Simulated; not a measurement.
# Ca2Al2Ge10, a composed functional: a self-consistent calculation at fixed positions

Program: an electronic-structure code (development build), plane waves with its own PAW datasets. The cell is a known structure type with other elements put in, at an estimated volume. It was generated, and needn't be a real material.

## Input

Lengths are in Å, energies in eV and positions fractional. Keys for the starting density, mixing and convergence are left out.

```yaml
crystal:
  lattice:
    - [4.857861, 3.522396, 0.0]
    - [4.857861, -3.522396, 0.0]
    - [3.468832, 0.0, -7.425402]
  atoms:
    - { symbol: Ca, position: [0.5424, 0.4576, 0.75] }
    - { symbol: Ca, position: [0.4576, 0.5424, 0.25] }
    - { symbol: Al, position: [0.0, 0.0, 0.0] }
    - { symbol: Al, position: [0.0, 0.0, 0.5] }
    - { symbol: Ge, position: [0.9422, 0.0578, 0.75] }
    - { symbol: Ge, position: [0.0578, 0.9422, 0.25] }
    - { symbol: Ge, position: [0.7283, 0.2945, 0.0263] }
    - { symbol: Ge, position: [0.7055, 0.2717, 0.4737] }
    - { symbol: Ge, position: [0.2717, 0.7055, 0.9737] }
    - { symbol: Ge, position: [0.2945, 0.7283, 0.5263] }
    - { symbol: Ge, position: [0.7611, 0.7967, 0.113] }
    - { symbol: Ge, position: [0.2033, 0.2389, 0.387] }
    - { symbol: Ge, position: [0.2389, 0.2033, 0.887] }
    - { symbol: Ge, position: [0.7967, 0.7611, 0.613] }
kpoints:
  mp_grid: { grid: [3, 3, 3], shift: [0.5, 0.5, 0.0] }
magnetization:
  spin_polarized: false
scf:
  occupations: { method: fermi_dirac, width: 0.0472 }
  lower_state_search: "off"
hamiltonian:
  pseudopotentials: { kind: paw }
  xc: { exchange: { slater: 0.73, pbe: 0.27 }, correlation: pbe }
basis:
  ecutwfc: 420
```

## Result

- Free energy: -46644.7678 eV per cell, -3331.7691 eV per atom (its zero depends on the PAW datasets)
- Energy extrapolated to zero smearing: -46644.7474 eV per cell
- Valence electrons: 166
- k-points at the start of the run: 10
- Spin: not polarised

Electrons near each atom are the smooth valence density's integral over a sphere (radii in Å: Ca 1.40, Al 1.40, Ge 1.40). The spheres may overlap, only waves up to 11 Å⁻¹ are summed, and the values aren't ionic charges.

| Atom | Electrons |
|---|---|
| Ca 1 | 9.28 |
| Ca 2 | 9.28 |
| Al 3 | 5.17 |
| Al 4 | 5.17 |
| Ge 5 | 13.35 |
| Ge 6 | 13.35 |
| Ge 7 | 13.20 |
| Ge 8 | 13.20 |
| Ge 9 | 13.20 |
| Ge 10 | 13.20 |
| Ge 11 | 13.15 |
| Ge 12 | 13.15 |
| Ge 13 | 13.15 |
| Ge 14 | 13.15 |

Long-wave Fourier components of the smooth valence density, as its integral over the cell times exp(-iG·r), in electrons:

| h k l | d, Å | Re | Im |
|---|---|---|---|
| 0 1 0 | 5.500 | 9.75 | 0.00 |
| 1 0 0 | 5.500 | 9.75 | 0.00 |
| 0 1 1 | 5.114 | 4.95 | 0.00 |
| 1 0 1 | 5.114 | -4.95 | 0.00 |
| 1 1 0 | 4.401 | 43.3 | 0.00 |
| 0 1 -1 | 3.948 | -3.14 | 0.00 |
| 1 0 -1 | 3.948 | 3.14 | 0.00 |
| 1 1 2 | 3.717 | 14.8 | 0.00 |
| 0 0 2 | 3.713 | 14.7 | 0.00 |
| 0 1 2 | 3.542 | 28.7 | 0.00 |
| 1 0 2 | 3.542 | 28.7 | 0.00 |
| 1 -1 0 | 3.522 | 31.4 | 0.00 |
| 1 -1 1 | 3.183 | -4.03 | 0.00 |
| 1 -1 -1 | 3.183 | 4.03 | 0.00 |

This state isn't known to be the ground state.
